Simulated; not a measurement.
# Tl4Ca2O8, r2SCAN: a self-consistent calculation at fixed positions

Program: an electronic-structure code (development build), plane waves with its own PAW datasets. The cell is strained, with displaced atoms. It was generated, and needn't be a real material.

## Input

Lengths are in Å, energies in eV and positions fractional. Keys for the starting density, mixing and convergence are left out.

```yaml
crystal:
  lattice:
    - [3.376851, 0.003693, 0.011853]
    - [1.682306, -5.543113, 0.028442]
    - [-0.037348, 0.042813, -10.623327]
  atoms:
    - { symbol: Tl, position: [0.349721, 0.249721, 0.920983] }
    - { symbol: Tl, position: [0.655048, 0.717307, 0.417883] }
    - { symbol: Tl, position: [0.630438, 0.706263, 0.084198] }
    - { symbol: Tl, position: [0.337697, 0.271426, 0.563233] }
    - { symbol: Ca, position: [0.108249, 0.764322, 0.745099] }
    - { symbol: Ca, position: [0.892849, 0.225916, 0.246955] }
    - { symbol: O, position: [0.308884, 0.411112, 0.361854] }
    - { symbol: O, position: [0.692729, 0.601504, 0.879936] }
    - { symbol: O, position: [0.690349, 0.595857, 0.631272] }
    - { symbol: O, position: [0.329041, 0.40798, 0.116914] }
    - { symbol: O, position: [0.99818, 0.032328, 0.006702] }
    - { symbol: O, position: [0.004982, 0.992363, 0.505474] }
    - { symbol: O, position: [0.464799, 0.101089, 0.752781] }
    - { symbol: O, position: [0.485071, 0.930908, 0.254596] }
kpoints:
  mp_grid: { grid: [6, 3, 2], shift: [0.0, 0.5, 0.0] }
magnetization:
  spin_polarized: false
scf:
  occupations: { method: fermi_dirac }
  lower_state_search: "off"
hamiltonian:
  pseudopotentials: { kind: paw }
  xc: r2scan
basis:
  ecutwfc: 500
```

## Result

- Free energy: -54024.6208 eV per cell, -3858.9015 eV per atom (its zero depends on the PAW datasets)
- Energy extrapolated to zero smearing: -54024.6114 eV per cell
- Valence electrons: 120
- k-points at the start of the run: 20
- Spin: not polarised

Electrons near each atom are the smooth valence density's integral over a sphere (radii in Å: Tl 1.40, Ca 1.40, O 0.95). The spheres may overlap, only waves up to 11 Å⁻¹ are summed, and the values aren't ionic charges.

| Atom | Electrons |
|---|---|
| Tl 1 | 11.42 |
| Tl 2 | 11.21 |
| Tl 3 | 11.20 |
| Tl 4 | 11.17 |
| Ca 5 | 8.57 |
| Ca 6 | 8.64 |
| O 7 | 5.60 |
| O 8 | 5.57 |
| O 9 | 5.57 |
| O 10 | 5.62 |
| O 11 | 5.59 |
| O 12 | 5.57 |
| O 13 | 5.68 |
| O 14 | 5.65 |

Long-wave Fourier components of the smooth valence density, as its integral over the cell times exp(-iG·r), in electrons:

| h k l | d, Å | Re | Im |
|---|---|---|---|
| 0 0 1 | 10.623 | 0.14 | -1.72 |
| 0 1 0 | 5.545 | -2.21 | -1.82 |
| 0 0 2 | 5.311 | 6.73 | -0.04 |
| 0 1 -1 | 4.932 | 0.43 | -2.86 |
| 0 1 1 | 4.899 | -0.55 | -0.79 |
| 0 1 -2 | 3.851 | -3.67 | -3.02 |
| 0 1 2 | 3.820 | -1.87 | -1.08 |
| 0 0 3 | 3.541 | -0.18 | -0.32 |
| 1 0 0 | 3.232 | -15.2 | -2.09 |
| 1 1 0 | 3.228 | -14.7 | -3.48 |
| 1 1 -1 | 3.097 | 9.80 | -0.26 |
| 1 0 -1 | 3.096 | -7.78 | -1.13 |
| 1 0 1 | 3.089 | 4.74 | 1.69 |
| 1 1 1 | 3.081 | -7.52 | -3.83 |

This state isn't known to be the ground state.
